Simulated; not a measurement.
# Ta4Te4S3IGa, PBE: a self-consistent calculation at fixed positions

Program: an electronic-structure code (development build), plane waves with its own PAW datasets. The cell is a crystal's, with a point defect. It was generated, and needn't be a real material.

## Input

Lengths are in Å, energies in eV and positions fractional. Keys for the starting density, mixing and convergence are left out.

```yaml
crystal:
  lattice:
    - [-0.00299, 5.379854, 5.383636]
    - [5.411889, 0.003226, 5.377419]
    - [5.399113, 5.360862, 0.016002]
  atoms:
    - { symbol: Ta, position: [0.60441, 0.59525, 0.598257] }
    - { symbol: Ta, position: [0.203437, 0.594401, 0.599824] }
    - { symbol: Ta, position: [0.598667, 0.604451, 0.202358] }
    - { symbol: Ta, position: [0.605187, 0.208593, 0.590979] }
    - { symbol: Te, position: [0.87812, 0.861685, 0.860719] }
    - { symbol: Te, position: [0.406011, 0.858269, 0.86812] }
    - { symbol: Te, position: [0.867699, 0.866095, 0.402619] }
    - { symbol: Te, position: [0.862907, 0.408588, 0.867407] }
    - { symbol: S, position: [0.360667, 0.374536, 0.363778] }
    - { symbol: I, position: [0.903346, 0.358662, 0.364176] }
    - { symbol: S, position: [0.362425, 0.382904, 0.895117] }
    - { symbol: S, position: [0.371292, 0.892458, 0.355256] }
    - { symbol: Ga, position: [0.996245, 0.003531, 0.005575] }
kpoints:
  mp_grid: { grid: [3, 3, 3], shift: [0.0, 0.0, 0.5] }
magnetization:
  spin_polarized: false
scf:
  occupations: { method: fermi_dirac }
  lower_state_search: "off"
hamiltonian:
  pseudopotentials: { kind: paw }
  xc: pbe
basis:
  ecutwfc: 420
```

## Result

- Free energy: -81656.8835 eV per cell, -6281.2987 eV per atom (its zero depends on the PAW datasets)
- Energy extrapolated to zero smearing: -81656.7438 eV per cell
- Valence electrons: 164
- k-points at the start of the run: 14
- Spin: not polarised

Electrons near each atom are the smooth valence density's integral over a sphere (radii in Å: Ta 1.40, Te 1.40, S 1.32, I 1.40, Ga 1.40). The spheres may overlap, only waves up to 11 Å⁻¹ are summed, and the values aren't ionic charges.

| Atom | Electrons |
|---|---|
| Ta 1 | 11.28 |
| Ta 2 | 11.18 |
| Ta 3 | 11.34 |
| Ta 4 | 11.31 |
| Te 5 | 14.27 |
| Te 6 | 14.26 |
| Te 7 | 14.30 |
| Te 8 | 14.30 |
| S 9 | 5.34 |
| I 10 | 15.45 |
| S 11 | 5.36 |
| S 12 | 5.38 |
| Ga 13 | 12.34 |

Long-wave Fourier components of the smooth valence density, as its integral over the cell times exp(-iG·r), in electrons:

| h k l | d, Å | Re | Im |
|---|---|---|---|
| 1 0 0 | 6.226 | 7.77 | 29.3 |
| 1 1 1 | 6.222 | -8.74 | -17.0 |
| 0 1 0 | 6.216 | -9.45 | 17.0 |
| 0 0 1 | 6.197 | -7.74 | 15.1 |
| 0 1 1 | 5.407 | 13.8 | 8.73 |
| 1 1 0 | 5.372 | 17.4 | -9.62 |
| 1 0 1 | 5.369 | 14.9 | -9.51 |
| 1 -1 0 | 3.815 | 6.62 | 2.87 |
| 1 2 1 | 3.814 | 23.1 | 1.00 |
| 1 0 -1 | 3.808 | 5.99 | 0.58 |
| 2 1 1 | 3.805 | 5.57 | 1.39 |
| 1 1 2 | 3.804 | 22.7 | 0.63 |
| 0 1 -1 | 3.790 | 22.8 | 3.05 |
| 0 2 1 | 3.260 | 11.1 | 13.9 |

This state isn't known to be the ground state.
